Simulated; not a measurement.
# Ag3I, PBE0: a self-consistent calculation at fixed positions

Program: an electronic-structure code (development build), plane waves with its own PAW datasets. The cell is a crystal's, with a point defect. It was generated, and needn't be a real material.

## Input

Lengths are in Å, energies in eV and positions fractional. Keys for the starting density, mixing and convergence are left out.

```yaml
crystal:
  lattice:
    - [4.857198, -0.049964, -0.037592]
    - [-0.049964, 4.859746, -0.106359]
    - [-0.037592, -0.106359, 4.824531]
  atoms:
    - { symbol: Ag, position: [0.504104, 0.448843, 0.041665] }
    - { symbol: Ag, position: [0.087217, 0.477036, 0.366282] }
    - { symbol: Ag, position: [0.444636, 0.015393, 0.517995] }
    - { symbol: I, position: [0.108501, 0.067118, 0.967033] }
kpoints:
  mp_grid: { grid: [2, 2, 2], shift: [0, 0, 0] }
magnetization:
  spin_polarized: false
scf:
  occupations: { method: fermi_dirac }
hamiltonian:
  pseudopotentials: { kind: paw }
  xc: pbe0
basis:
  ecutwfc: 420
```

## Result

The hybrid ran on the mesh above. Its free energy and density were then corrected to a 4×4×4 mesh, by adding the change that a PBE run showed between the two meshes.

- Free energy: -30294.2505 eV per cell, -7573.5626 eV per atom (its zero depends on the PAW datasets)
- Valence electrons: 74
- k-points at the start of the run: 8
- Spin: not polarised

Electrons near each atom are the smooth valence density's integral over a sphere (radii in Å: Ag 1.40, I 1.40). The spheres may overlap, only waves up to 11 Å⁻¹ are summed, and the values aren't ionic charges.

| Atom | Electrons |
|---|---|
| Ag 1 | 17.99 |
| Ag 2 | 17.98 |
| Ag 3 | 17.90 |
| I 4 | 15.11 |

Long-wave Fourier components of the smooth valence density, as its integral over the cell times exp(-iG·r), in electrons:

| h k l | d, Å | Re | Im |
|---|---|---|---|
| 1 0 0 | 4.856 | -6.93 | -22.0 |
| 0 1 0 | 4.855 | -2.77 | -14.4 |
| 0 0 1 | 4.821 | 2.08 | -11.5 |
| 0 1 -1 | 3.499 | -5.65 | -23.6 |
| 1 -1 0 | 3.470 | 0.83 | -4.71 |
| 1 0 -1 | 3.449 | 3.60 | 7.74 |
| 1 1 0 | 3.398 | -7.73 | -3.95 |
| 1 0 1 | 3.394 | -2.98 | -1.91 |
| 0 1 1 | 3.348 | -8.53 | 11.1 |
| 1 -1 1 | 2.843 | 43.0 | -1.72 |
| 1 1 -1 | 2.834 | 27.9 | -9.91 |
| 1 -1 -1 | 2.790 | 30.9 | -10.8 |
| 1 1 1 | 2.724 | 39.7 | -0.18 |
| 2 0 0 | 2.428 | 25.1 | -11.1 |

This state isn't known to be the ground state.
